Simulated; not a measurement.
# In3Sb3Si2Se2Zr2, PBE: a self-consistent calculation at fixed positions

Program: an electronic-structure code (development build), plane waves with its own PAW datasets. The cell is a stack of two films. It was generated, and needn't be a real material.

## Input

Lengths are in Å, energies in eV and positions fractional. Keys for the starting density, mixing and convergence are left out.

```yaml
crystal:
  lattice:
    - [4.459082, 0.06879, -0.095507]
    - [0.048701, 3.343608, -0.072604]
    - [-0.365785, -0.392772, 17.572289]
  atoms:
    - { symbol: In, position: [0.355825, 0.877024, 0.070245] }
    - { symbol: In, position: [0.35126, 0.824128, 0.273227] }
    - { symbol: In, position: [0.363436, 0.890499, 0.442965] }
    - { symbol: Sb, position: [0.833872, 0.86633, 0.111112] }
    - { symbol: Sb, position: [0.862112, 0.809046, 0.296268] }
    - { symbol: Sb, position: [0.863509, 0.862987, 0.482386] }
    - { symbol: Si, position: [0.449982, 0.478312, 0.833819] }
    - { symbol: Si, position: [0.928802, 0.964315, 0.853245] }
    - { symbol: Se, position: [0.896806, 0.461906, 0.694607] }
    - { symbol: Se, position: [0.422796, 0.965721, 0.596258] }
    - { symbol: Zr, position: [0.932619, 0.460994, 0.959379] }
    - { symbol: Zr, position: [0.490852, 0.953344, 0.751494] }
kpoints:
  mp_grid: { grid: [4, 5, 1], shift: [0.5, 0.5, 0.0] }
magnetization:
  spin_polarized: false
scf:
  occupations: { method: fermi_dirac }
  lower_state_search: "off"
hamiltonian:
  pseudopotentials: { kind: paw }
  xc: pbe
basis:
  ecutwfc: 420
```

## Result

- Free energy: -56811.1894 eV per cell, -4734.2658 eV per atom (its zero depends on the PAW datasets)
- Energy extrapolated to zero smearing: -56811.0716 eV per cell
- Valence electrons: 148
- k-points at the start of the run: 10
- Spin: not polarised

Electrons near each atom are the smooth valence density's integral over a sphere (radii in Å: In 1.40, Sb 1.40, Si 1.40, Se 1.40, Zr 1.40). The spheres may overlap, only waves up to 11 Å⁻¹ are summed, and the values aren't ionic charges.

| Atom | Electrons |
|---|---|
| In 1 | 12.02 |
| In 2 | 12.09 |
| In 3 | 12.02 |
| Sb 4 | 13.59 |
| Sb 5 | 13.63 |
| Sb 6 | 13.46 |
| Si 7 | 3.94 |
| Si 8 | 3.56 |
| Se 9 | 14.98 |
| Se 10 | 14.97 |
| Zr 11 | 10.15 |
| Zr 12 | 10.71 |

Long-wave Fourier components of the smooth valence density, as its integral over the cell times exp(-iG·r), in electrons:

| h k l | d, Å | Re | Im |
|---|---|---|---|
| 0 0 1 | 17.548 | -12.5 | -2.77 |
| 0 0 2 | 8.774 | -0.78 | -13.0 |
| 0 0 3 | 5.849 | 10.3 | -12.5 |
| 1 0 0 | 4.455 | 0.23 | 9.31 |
| 0 0 4 | 4.387 | 13.7 | -6.88 |
| 1 0 -1 | 4.361 | 12.3 | 7.97 |
| 1 0 1 | 4.276 | 6.92 | -1.03 |
| 1 0 -2 | 4.040 | 0.46 | -11.2 |
| 1 0 2 | 3.908 | 3.27 | 1.38 |
| 1 0 -3 | 3.617 | 0.82 | -0.68 |
| 0 0 5 | 3.510 | -33.5 | -14.4 |
| 1 0 3 | 3.476 | 11.7 | -0.25 |
| 0 1 0 | 3.340 | 32.2 | 42.0 |
| 0 1 -1 | 3.308 | -39.7 | 8.53 |

This state isn't known to be the ground state.
